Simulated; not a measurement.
# GeCs2F6, a composed functional: a self-consistent calculation at fixed positions

Program: an electronic-structure code (development build), plane waves with its own PAW datasets. The cell is disordered. It was generated, and needn't be a real material.

## Input

Lengths are in Å, energies in eV and positions fractional. Keys for the starting density, mixing and convergence are left out.

```yaml
crystal:
  lattice:
    - [5.709706, 1.062149, -0.299147]
    - [0.754952, 5.409872, 0.716631]
    - [-0.248512, 0.649488, 6.239322]
  atoms:
    - { symbol: Ge, position: [0.347934, 0.134544, 0.264657] }
    - { symbol: Cs, position: [0.974203, 0.995897, 0.932304] }
    - { symbol: Cs, position: [0.679073, 0.505925, 0.314386] }
    - { symbol: F, position: [0.416064, 0.77664, 0.74607] }
    - { symbol: F, position: [0.710492, 0.560598, 0.770902] }
    - { symbol: F, position: [0.956111, 0.69084, 0.611466] }
    - { symbol: F, position: [0.263575, 0.508607, 0.815831] }
    - { symbol: F, position: [0.032193, 0.965764, 0.47471] }
    - { symbol: F, position: [0.140065, 0.369081, 0.617857] }
kpoints:
  mp_grid: { grid: [4, 4, 3], shift: [0.0, 0.0, 0.5] }
magnetization:
  spin_polarized: false
scf:
  occupations: { method: fermi_dirac }
  lower_state_search: "off"
hamiltonian:
  pseudopotentials: { kind: paw }
  xc: { exchange: r2scan, correlation: pbesol }
basis:
  ecutwfc: 500
```

## Result

- Free energy: -20553.8486 eV per cell, -2283.7610 eV per atom (its zero depends on the PAW datasets)
- Energy extrapolated to zero smearing: -20553.7316 eV per cell
- Valence electrons: 74
- k-points at the start of the run: 26
- Spin: not polarised

Electrons near each atom are the smooth valence density's integral over a sphere (radii in Å: Ge 1.40, Cs 1.40, F 0.96). The spheres may overlap, only waves up to 11 Å⁻¹ are summed, and the values aren't ionic charges.

| Atom | Electrons |
|---|---|
| Ge 1 | 12.22 |
| Cs 2 | 6.70 |
| Cs 3 | 6.70 |
| F 4 | 6.56 |
| F 5 | 6.59 |
| F 6 | 6.59 |
| F 7 | 6.58 |
| F 8 | 6.61 |
| F 9 | 6.59 |

Long-wave Fourier components of the smooth valence density, as its integral over the cell times exp(-iG·r), in electrons:

| h k l | d, Å | Re | Im |
|---|---|---|---|
| 0 0 1 | 6.046 | -10.9 | 11.6 |
| 1 0 0 | 5.470 | 5.60 | -11.4 |
| 0 1 0 | 5.062 | -3.99 | 3.32 |
| 1 1 0 | 4.544 | -5.48 | -5.62 |
| 0 1 1 | 4.501 | -16.0 | -17.7 |
| 1 0 -1 | 4.401 | -7.55 | -7.00 |
| 1 1 1 | 3.837 | 3.30 | 5.74 |
| 1 0 1 | 3.781 | -8.88 | 9.44 |
| 0 1 -1 | 3.462 | 16.2 | 15.1 |
| 1 1 -1 | 3.458 | 7.08 | -5.10 |
| 1 -1 0 | 3.220 | 12.6 | -9.00 |
| 1 -1 -1 | 3.200 | 15.3 | 9.43 |
| 0 0 2 | 3.023 | -17.2 | 2.44 |
| 0 1 2 | 2.956 | 10.8 | 4.15 |

This state isn't known to be the ground state.
